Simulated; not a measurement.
# Ba2Co2Br8, PBE with spin-orbit coupling: a self-consistent calculation at fixed positions

Program: an electronic-structure code (development build), plane waves with its own PAW datasets. The cell is a known structure type with other elements put in, at an estimated volume. It was generated, and needn't be a real material.

## Input

Lengths are in Å, energies in eV and positions fractional. Keys for the starting density, mixing and convergence are left out.

```yaml
crystal:
  lattice:
    - [5.241128, 0.0, 0.0]
    - [2.620564, -9.107816, 0.0]
    - [0.0, 0.0, -7.289584]
  atoms:
    - { symbol: Ba, position: [0.14761, 0.70478, 0.03588] }
    - { symbol: Ba, position: [0.85239, 0.29522, 0.53588] }
    - { symbol: Co, position: [0.58712, 0.82576, 0.49636] }
    - { symbol: Co, position: [0.41288, 0.17424, 0.99636] }
    - { symbol: Br, position: [0.3004, 0.3992, 0.7967] }
    - { symbol: Br, position: [0.6996, 0.6008, 0.2967] }
    - { symbol: Br, position: [0.3332, 0.3336, 0.2717] }
    - { symbol: Br, position: [0.6668, 0.6664, 0.7717] }
    - { symbol: Br, position: [0.5284, 0.9432, 0.1755] }
    - { symbol: Br, position: [0.4716, 0.0568, 0.6755] }
    - { symbol: Br, position: [0.9204, 0.1592, 0.9898] }
    - { symbol: Br, position: [0.0796, 0.8408, 0.4898] }
kpoints:
  mp_grid: { grid: [4, 2, 3], shift: [0.5, 0.5, 0.5] }
magnetization:
  noncollinear: true
  spin_orbit: true
scf:
  occupations: { method: fermi_dirac }
hamiltonian:
  pseudopotentials: { kind: paw_fr }
  xc: pbe
total_charge: -1
basis:
  ecutwfc: 420
```

## Result

- Free energy: -44436.7570 eV per cell, -3703.0631 eV per atom (its zero depends on the PAW datasets)
- Energy extrapolated to zero smearing: -44436.6122 eV per cell
- Valence electrons: 111
- k-points at the start of the run: 8
- Spin: spinor wavefunctions, with every site's spin moment under 0.01 μB

Electrons near each atom are the smooth valence density's integral over a sphere (radii in Å: Ba 1.40, Co 1.39, Br 1.40). The spheres may overlap, only waves up to 11 Å⁻¹ are summed, and the values aren't ionic charges.

| Atom | Electrons |
|---|---|
| Ba 1 | 7.32 |
| Ba 2 | 7.32 |
| Co 3 | 16.45 |
| Co 4 | 16.45 |
| Br 5 | 6.16 |
| Br 6 | 6.16 |
| Br 7 | 6.17 |
| Br 8 | 6.17 |
| Br 9 | 6.16 |
| Br 10 | 6.16 |
| Br 11 | 6.14 |
| Br 12 | 6.14 |

Long-wave Fourier components of the smooth valence density, as its integral over the cell times exp(-iG·r), in electrons:

| h k l | d, Å | Re | Im |
|---|---|---|---|
| 0 1 0 | 9.108 | 12.4 | 0.00 |
| 0 1 1 | 5.691 | 4.44 | -22.7 |
| 0 1 -1 | 5.691 | -4.44 | -22.7 |
| 1 0 0 | 5.037 | -27.5 | 0.00 |
| 1 1 0 | 5.037 | -27.5 | 0.00 |
| 0 2 0 | 4.554 | -25.6 | 0.00 |
| 1 0 1 | 4.144 | 0.00 | -19.5 |
| 1 0 -1 | 4.144 | 0.00 | -19.5 |
| 1 1 1 | 4.144 | 0.00 | 19.5 |
| 1 1 -1 | 4.144 | 0.00 | 19.5 |
| 1 2 0 | 3.967 | 1.30 | 0.00 |
| 1 -1 0 | 3.967 | 1.30 | 0.00 |
| 0 2 1 | 3.862 | 4.29 | -31.8 |
| 0 2 -1 | 3.862 | -4.29 | -31.8 |

A later search on this cell and these settings reached a state 83 meV per atom lower, so the state above isn't the ground state.
